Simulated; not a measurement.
# Cs2Br5Cd2, a composed functional: a self-consistent calculation at fixed positions

Program: an electronic-structure code (development build), plane waves with its own PAW datasets. The cell is a crystal's, with a point defect. It was generated, and needn't be a real material.

## Input

Lengths are in Å, energies in eV and positions fractional. Keys for the starting density, mixing and convergence are left out.

```yaml
crystal:
  lattice:
    - [7.791227, -0.003693, 0.012335]
    - [-3.898812, 6.688903, -0.070072]
    - [0.010554, -0.063136, 6.703546]
  atoms:
    - { symbol: Cs, position: [0.671138, 0.337017, 0.262613] }
    - { symbol: Cs, position: [0.33773, 0.673654, 0.754128] }
    - { symbol: Br, position: [0.161331, 0.834524, 0.251398] }
    - { symbol: Br, position: [0.163322, 0.334458, 0.245001] }
    - { symbol: Br, position: [0.832645, 0.171219, 0.743002] }
    - { symbol: Br, position: [0.679368, 0.8359, 0.251088] }
    - { symbol: Br, position: [0.832429, 0.669336, 0.743543] }
    - { symbol: Cd, position: [0.991548, 0.996611, 0.001555] }
    - { symbol: Cd, position: [0.005327, 0.00579, 0.495662] }
kpoints:
  mp_grid: { grid: [3, 3, 3], shift: [0.0, 0.0, 0.5] }
magnetization:
  spin_polarized: false
scf:
  occupations: { method: fermi_dirac }
  lower_state_search: "off"
hamiltonian:
  pseudopotentials: { kind: paw }
  xc: { exchange: r2scan, correlation: pbe }
total_charge: 1
basis:
  ecutwfc: 500
```

## Result

- Free energy: -41886.0579 eV per cell, -4654.0064 eV per atom (its zero depends on the PAW datasets)
- Energy extrapolated to zero smearing: -41886.0579 eV per cell
- Valence electrons: 92
- k-points at the start of the run: 14
- Spin: not polarised

Electrons near each atom are the smooth valence density's integral over a sphere (radii in Å: Cs 1.40, Br 1.40, Cd 1.40). The spheres may overlap, only waves up to 11 Å⁻¹ are summed, and the values aren't ionic charges.

| Atom | Electrons |
|---|---|
| Cs 1 | 6.67 |
| Cs 2 | 6.66 |
| Br 3 | 6.09 |
| Br 4 | 6.09 |
| Br 5 | 6.07 |
| Br 6 | 6.13 |
| Br 7 | 6.08 |
| Cd 8 | 18.50 |
| Cd 9 | 18.50 |

Long-wave Fourier components of the smooth valence density, as its integral over the cell times exp(-iG·r), in electrons:

| h k l | d, Å | Re | Im |
|---|---|---|---|
| 1 -1 0 | 6.735 | 32.4 | 5.61 |
| 1 0 0 | 6.729 | 38.9 | 6.32 |
| 0 0 1 | 6.703 | -0.77 | -6.82 |
| 0 1 0 | 6.686 | 32.3 | 5.14 |
| 1 -1 1 | 4.780 | -5.22 | -2.55 |
| 0 1 -1 | 4.779 | 5.47 | 4.30 |
| 1 0 -1 | 4.765 | 3.22 | -0.62 |
| 1 0 1 | 4.733 | -3.25 | 1.47 |
| 1 -1 -1 | 4.722 | 5.65 | 4.75 |
| 0 1 1 | 4.689 | -5.30 | -1.74 |
| 2 -1 0 | 3.896 | 35.6 | 1.17 |
| 1 -2 0 | 3.870 | 27.1 | 0.14 |
| 1 1 0 | 3.868 | 35.4 | 0.00 |
| 1 -2 1 | 3.378 | -0.23 | -4.42 |

This state isn't known to be the ground state.
